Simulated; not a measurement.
# Ga8B2, r2SCAN: a self-consistent calculation at fixed positions

Program: an electronic-structure code (development build), plane waves with its own PAW datasets. The cell is a slab in vacuum. It was generated, and needn't be a real material.

## Input

Lengths are in Å, energies in eV and positions fractional. Keys for the starting density, mixing and convergence are left out.

```yaml
crystal:
  lattice:
    - [4.240628, 0.0, 0.0]
    - [-0.061583, -8.832835, 0.0]
    - [0.0, 0.0, 19.41356192]
  atoms:
    - { symbol: Ga, position: [0.982319, 0.012945, 0.43908763] }
    - { symbol: Ga, position: [0.509921, 0.999393, 0.56216175] }
    - { symbol: Ga, position: [0.006573, 0.480785, 0.54646984] }
    - { symbol: Ga, position: [0.511268, 0.515724, 0.44519957] }
    - { symbol: B, position: [0.026104, 0.174131, 0.56105499] }
    - { symbol: B, position: [0.529517, 0.820012, 0.44212951] }
    - { symbol: Ga, position: [0.996267, 0.292177, 0.44827476] }
    - { symbol: Ga, position: [0.521689, 0.306026, 0.54918123] }
    - { symbol: Ga, position: [0.499315, 0.697127, 0.54999934] }
    - { symbol: Ga, position: [0.023361, 0.685083, 0.43783825] }
kpoints:
  mp_grid: { grid: [4, 2, 1], shift: [0.5, 0.5, 0.0] }
magnetization:
  spin_polarized: false
scf:
  occupations: { method: fermi_dirac }
  lower_state_search: "off"
hamiltonian:
  pseudopotentials: { kind: paw }
  xc: r2scan
efield:
  axis: 3
  dipole_correction: true
  amplitude: 0.05
basis:
  ecutwfc: 500
```

## Result

- Free energy: -30626.3521 eV per cell, -3062.6352 eV per atom (its zero depends on the PAW datasets)
- Energy extrapolated to zero smearing: -30626.2924 eV per cell
- Valence electrons: 110
- k-points at the start of the run: 4
- Spin: not polarised

Electrons near each atom are the smooth valence density's integral over a sphere (radii in Å: Ga 1.40, B 1.15). The spheres may overlap, only waves up to 11 Å⁻¹ are summed, and the values aren't ionic charges.

| Atom | Electrons |
|---|---|
| Ga 1 | 11.76 |
| Ga 2 | 11.73 |
| Ga 3 | 11.99 |
| Ga 4 | 12.01 |
| B 5 | 2.29 |
| B 6 | 2.31 |
| Ga 7 | 12.00 |
| Ga 8 | 11.99 |
| Ga 9 | 11.92 |
| Ga 10 | 11.95 |

Long-wave Fourier components of the smooth valence density, as its integral over the cell times exp(-iG·r), in electrons:

| h k l | d, Å | Re | Im |
|---|---|---|---|
| 0 0 1 | 19.414 | -102 | -1.62 |
| 0 0 2 | 9.707 | 80.6 | 2.61 |
| 0 1 0 | 8.833 | -13.8 | -1.68 |
| 0 1 1 | 8.040 | 16.1 | 2.95 |
| 0 1 -1 | 8.040 | 10.9 | 0.72 |
| 0 1 2 | 6.533 | -17.0 | -4.02 |
| 0 1 -2 | 6.533 | -8.14 | -0.44 |
| 0 0 3 | 6.471 | -50.2 | -2.56 |
| 0 1 3 | 5.220 | 16.1 | 4.44 |
| 0 1 -3 | 5.220 | 5.83 | 0.94 |
| 0 0 4 | 4.853 | 17.3 | 1.42 |
| 0 2 0 | 4.416 | 6.38 | -3.35 |
| 0 2 1 | 4.306 | -7.98 | 3.12 |
| 0 2 -1 | 4.306 | -3.60 | 2.62 |

This state isn't known to be the ground state.
